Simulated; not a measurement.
# Tl2S4Cr2, r2SCAN +U: a self-consistent calculation at fixed positions

Program: an electronic-structure code (development build), plane waves with its own PAW datasets. The cell is strained, with displaced atoms. It was generated, and needn't be a real material.

## Input

Lengths are in Å, energies in eV and positions fractional. Keys for the starting density, mixing and convergence are left out.

```yaml
crystal:
  lattice:
    - [5.297909, 3.001609, -0.052723]
    - [-1.783079, 3.031243, -0.047009]
    - [-1.780424, 0.899842, 7.443608]
  atoms:
    - { symbol: Tl, position: [0.089124, 0.717645, 0.510215] }
    - { symbol: Tl, position: [0.585494, 0.234685, 0.506481] }
    - { symbol: S, position: [0.209948, 0.376991, 0.177573] }
    - { symbol: S, position: [0.714523, 0.924733, 0.170114] }
    - { symbol: Cr, position: [0.996578, 0.973742, 0.01058] }
    - { symbol: Cr, position: [0.506029, 0.516081, 0.000371] }
    - { symbol: S, position: [0.320106, 0.083715, 0.832709] }
    - { symbol: S, position: [0.795923, 0.610209, 0.823937] }
kpoints:
  mp_grid: { grid: [3, 5, 3], shift: [0.5, 0.5, 0.0] }
magnetization:
  spin_polarized: true
scf:
  occupations: { method: fermi_dirac }
hamiltonian:
  pseudopotentials: { kind: paw }
  xc: r2scan
  hubbard:
    projectors: all-electron-ortho-atomic
    sites: [{ species: Cr, l: d, u_eff: 2.77 }]
basis:
  ecutwfc: 500
```

## Result

- Free energy: -33308.9682 eV per cell, -4163.6210 eV per atom (its zero depends on the PAW datasets)
- Energy extrapolated to zero smearing: -33308.9607 eV per cell
- Valence electrons: 78
- k-points at the start of the run: 23
- Spin: collinear
- Total spin moment of the cell: about 6.0 μB

Electrons near each atom are the smooth valence density's integral over a sphere (radii in Å: Tl 1.40, S 1.32, Cr 1.40). The spheres may overlap, only waves up to 11 Å⁻¹ are summed, and the values aren't ionic charges. The spin moments are the program's own, from other spheres that don't overlap.

| Atom | Electrons | Spin moment, μB |
|---|---|---|
| Tl 1 | 11.18 | 0.00 |
| Tl 2 | 11.19 | 0.00 |
| S 3 | 5.45 | -0.13 |
| S 4 | 5.52 | -0.11 |
| Cr 5 | 13.41 | 2.83 |
| Cr 6 | 13.47 | 2.88 |
| S 7 | 5.47 | -0.10 |
| S 8 | 5.47 | -0.11 |

Long-wave Fourier components of the smooth valence density, as the integral over the cell of the density times exp(-iG·r), in electrons:

| h k l | d, Å | Re | Im |
|---|---|---|---|
| 0 0 1 | 7.455 | 12.8 | 0.25 |
| 1 0 0 | 6.018 | -0.69 | 0.83 |
| 1 0 -1 | 5.074 | -0.03 | 2.23 |
| 1 0 1 | 4.370 | -0.45 | -0.21 |
| 0 0 2 | 3.728 | 29.4 | -3.06 |
| 0 1 0 | 3.442 | -0.04 | 2.21 |
| 1 0 -2 | 3.409 | -0.24 | 2.41 |
| 0 1 1 | 3.401 | 0.13 | 1.72 |
| 1 -1 -1 | 3.032 | 19.7 | 11.6 |
| 2 0 0 | 3.009 | 16.2 | -11.6 |
| 1 1 0 | 3.008 | 15.3 | 13.7 |
| 1 0 2 | 2.974 | -0.14 | -1.54 |
| 1 -1 0 | 2.968 | 12.9 | -11.5 |
| 2 0 -1 | 2.950 | 12.8 | 11.9 |

This state isn't known to be the ground state.
